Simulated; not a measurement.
# Cr6Rh2, PBE0: a self-consistent calculation at fixed positions

Program: an electronic-structure code (development build), plane waves with its own PAW datasets. The cell is a known structure type with other elements put in, at an estimated volume. It was generated, and needn't be a real material.

## Input

Lengths are in Å, energies in eV and positions fractional. Keys for the starting density, mixing and convergence are left out.

```yaml
crystal:
  lattice:
    - [4.649275, 0.0, 0.0]
    - [0.0, 4.649275, 0.0]
    - [0.0, 0.0, 4.649275]
  atoms:
    - { symbol: Cr, position: [0.25, 0.0, 0.5] }
    - { symbol: Cr, position: [0.5, 0.75, 0.0] }
    - { symbol: Cr, position: [0.75, 0.0, 0.5] }
    - { symbol: Cr, position: [0.5, 0.25, 0.0] }
    - { symbol: Cr, position: [0.0, 0.5, 0.75] }
    - { symbol: Cr, position: [0.0, 0.5, 0.25] }
    - { symbol: Rh, position: [0.0, 0.0, 0.0] }
    - { symbol: Rh, position: [0.5, 0.5, 0.5] }
kpoints:
  mp_grid: { grid: [2, 2, 2], shift: [0, 0, 0] }
magnetization:
  spin_polarized: false
scf:
  occupations: { method: fermi_dirac }
hamiltonian:
  pseudopotentials: { kind: paw }
  xc: pbe0
basis:
  ecutwfc: 420
```

## Result

The hybrid ran on the mesh above. Its free energy and density were then corrected to a 4×4×4 mesh, by adding the change that a PBE run showed between the two meshes.

- Free energy: -33061.6282 eV per cell, -4132.7035 eV per atom (its zero depends on the PAW datasets)
- Valence electrons: 118
- k-points at the start of the run: 4
- Spin: not polarised

Electrons near each atom are the smooth valence density's integral over a sphere (radii in Å: Cr 1.40, Rh 1.40). The spheres may overlap, only waves up to 11 Å⁻¹ are summed, and the values aren't ionic charges.

| Atom | Electrons |
|---|---|
| Cr 1 | 13.80 |
| Cr 2 | 13.80 |
| Cr 3 | 13.80 |
| Cr 4 | 13.80 |
| Cr 5 | 13.80 |
| Cr 6 | 13.80 |
| Rh 7 | 16.69 |
| Rh 8 | 16.69 |

Long-wave Fourier components of the smooth valence density, as its integral over the cell times exp(-iG·r), in electrons:

| h k l | d, Å | Re | Im |
|---|---|---|---|
| 0 1 1 | 3.288 | 3.07 | 0.00 |
| 0 1 -1 | 3.288 | 3.07 | 0.00 |
| 1 0 1 | 3.288 | 3.07 | 0.00 |
| 1 0 -1 | 3.288 | 3.07 | 0.00 |
| 1 1 0 | 3.288 | 3.07 | 0.00 |
| 1 -1 0 | 3.288 | 3.07 | 0.00 |
| 0 0 2 | 2.325 | 31.8 | 0.00 |
| 0 2 0 | 2.325 | 31.8 | 0.00 |
| 2 0 0 | 2.325 | 31.8 | 0.00 |
| 0 1 2 | 2.079 | 27.1 | 0.00 |
| 0 1 -2 | 2.079 | 27.1 | 0.00 |
| 0 2 1 | 2.079 | -27.1 | 0.00 |
| 0 2 -1 | 2.079 | -27.1 | 0.00 |
| 1 0 2 | 2.079 | -27.1 | 0.00 |

This state isn't known to be the ground state.
